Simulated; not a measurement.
# Bi4P8, a composed functional: a self-consistent calculation at fixed positions

Program: an electronic-structure code (development build), plane waves with its own PAW datasets. The cell is a known structure type with other elements put in, at an estimated volume. It was generated, and needn't be a real material.

## Input

Lengths are in Å, energies in eV and positions fractional. Keys for the starting density, mixing and convergence are left out.

```yaml
crystal:
  lattice:
    - [6.180869, 0.0, 0.0]
    - [0.0, 6.180869, 0.0]
    - [0.0, 0.0, 6.180869]
  atoms:
    - { symbol: Bi, position: [0.0, 0.0, 0.0] }
    - { symbol: Bi, position: [0.5, 0.0, 0.5] }
    - { symbol: Bi, position: [0.5, 0.5, 0.0] }
    - { symbol: Bi, position: [0.0, 0.5, 0.5] }
    - { symbol: P, position: [0.394, 0.394, 0.394] }
    - { symbol: P, position: [0.106, 0.606, 0.894] }
    - { symbol: P, position: [0.894, 0.106, 0.606] }
    - { symbol: P, position: [0.606, 0.894, 0.106] }
    - { symbol: P, position: [0.606, 0.606, 0.606] }
    - { symbol: P, position: [0.894, 0.394, 0.106] }
    - { symbol: P, position: [0.106, 0.894, 0.394] }
    - { symbol: P, position: [0.394, 0.106, 0.894] }
kpoints:
  mp_grid: { grid: [3, 3, 3], shift: [0.5, 0.5, 0.5] }
magnetization:
  spin_polarized: false
scf:
  occupations: { method: fermi_dirac }
  lower_state_search: "off"
hamiltonian:
  pseudopotentials: { kind: paw }
  xc: { exchange: { rpw86: 0.28, slater: 0.72 }, correlation: pbesol }
basis:
  ecutwfc: 420
```

## Result

- Free energy: -54400.6916 eV per cell, -4533.3910 eV per atom (its zero depends on the PAW datasets)
- Energy extrapolated to zero smearing: -54400.6315 eV per cell
- Valence electrons: 100
- k-points at the start of the run: 4
- Spin: not polarised

Electrons near each atom are the smooth valence density's integral over a sphere (radii in Å: Bi 1.40, P 1.39). The spheres may overlap, only waves up to 11 Å⁻¹ are summed, and the values aren't ionic charges.

| Atom | Electrons |
|---|---|
| Bi 1 | 13.08 |
| Bi 2 | 13.08 |
| Bi 3 | 13.08 |
| Bi 4 | 13.08 |
| P 5 | 4.66 |
| P 6 | 4.66 |
| P 7 | 4.66 |
| P 8 | 4.66 |
| P 9 | 4.66 |
| P 10 | 4.66 |
| P 11 | 4.66 |
| P 12 | 4.66 |

Long-wave Fourier components of the smooth valence density, as its integral over the cell times exp(-iG·r), in electrons:

| h k l | d, Å | Re | Im |
|---|---|---|---|
| 1 1 1 | 3.568 | 27.7 | 0.00 |
| 1 1 -1 | 3.568 | 27.7 | 0.00 |
| 1 -1 1 | 3.568 | 27.7 | 0.00 |
| 1 -1 -1 | 3.568 | 27.7 | 0.00 |
| 0 0 2 | 3.090 | 36.0 | 0.00 |
| 0 2 0 | 3.090 | 36.0 | 0.00 |
| 2 0 0 | 3.090 | 36.0 | 0.00 |
| 0 2 1 | 2.764 | 6.98 | 0.00 |
| 0 2 -1 | 2.764 | -6.98 | 0.00 |
| 1 0 2 | 2.764 | 6.98 | 0.00 |
| 1 0 -2 | 2.764 | -6.98 | 0.00 |
| 2 1 0 | 2.764 | 6.98 | 0.00 |
| 2 -1 0 | 2.764 | -6.98 | 0.00 |
| 1 1 2 | 2.523 | -4.22 | 0.00 |

This state isn't known to be the ground state.
